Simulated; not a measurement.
# Tb2Pb2, r2SCAN +U: a self-consistent calculation at fixed positions

Program: an electronic-structure code (development build), plane waves with its own PAW datasets. The cell is a known structure type with other elements put in, at an estimated volume. It was generated, and needn't be a real material.

## Input

Lengths are in Å, energies in eV and positions fractional. Keys for the starting density, mixing and convergence are left out.

```yaml
crystal:
  lattice:
    - [0.0, 4.42996503, 0.0]
    - [4.42996503, 0.0, 0.0]
    - [2.21498251, 2.21498251, -5.501149]
  atoms:
    - { symbol: Tb, position: [0.0, 0.0, 0.0], spin: 6.0 }
    - { symbol: Tb, position: [0.75, 0.25, 0.5], spin: 6.0 }
    - { symbol: Pb, position: [0.5, 0.5, 0.0] }
    - { symbol: Pb, position: [0.25, 0.75, 0.5] }
kpoints:
  mp_grid: { grid: [5, 5, 3], shift: [0.0, 0.0, 0.5] }
magnetization:
  spin_polarized: true
scf:
  occupations: { method: fermi_dirac, width: 0.0147 }
hamiltonian:
  pseudopotentials: { kind: paw }
  xc: r2scan
  hubbard:
    projectors: all-electron-ortho-atomic
    sites: [{ species: Tb, l: f, u: 6.2, j: 0.92 }]
basis:
  ecutwfc: 500
```

## Result

- Free energy: -43758.2772 eV per cell, -10939.5693 eV per atom (its zero depends on the PAW datasets)
- Energy extrapolated to zero smearing: -43758.2768 eV per cell
- Valence electrons: 66
- k-points at the start of the run: 38 (the crystal's symmetry wasn't imposed)
- Spin: collinear, with every site's spin moment under 0.01 μB

Electrons near each atom are the smooth valence density's integral over a sphere (radii in Å: Tb 1.40, Pb 1.40). The spheres may overlap, only waves up to 11 Å⁻¹ are summed, and the values aren't ionic charges.

| Atom | Electrons |
|---|---|
| Tb 1 | 16.69 |
| Tb 2 | 16.69 |
| Pb 3 | 12.22 |
| Pb 4 | 12.22 |

Long-wave Fourier components of the smooth valence density, as its integral over the cell times exp(-iG·r), in electrons:

| h k l | d, Å | Re | Im |
|---|---|---|---|
| 0 1 0 | 4.109 | 4.18 | -4.18 |
| 1 0 0 | 4.109 | 4.19 | 4.19 |
| 0 1 1 | 4.109 | 4.18 | 4.18 |
| 1 0 1 | 4.109 | 4.18 | -4.18 |
| 0 1 -1 | 2.825 | 3.80 | 3.80 |
| 1 0 -1 | 2.825 | 3.79 | -3.79 |
| 0 1 2 | 2.825 | 3.80 | -3.80 |
| 1 0 2 | 2.825 | 3.79 | 3.79 |
| 0 0 2 | 2.751 | 35.2 | 0.00 |
| 1 1 0 | 2.722 | 34.4 | 0.00 |
| 1 -1 1 | 2.722 | 34.4 | 0.00 |
| 1 -1 -1 | 2.722 | 34.4 | 0.00 |
| 1 1 2 | 2.722 | 34.4 | 0.00 |
| 0 2 1 | 2.215 | 27.1 | 0.00 |

This state isn't known to be the ground state. An open f shell has many self-consistent states, and a run often ends in a higher one.
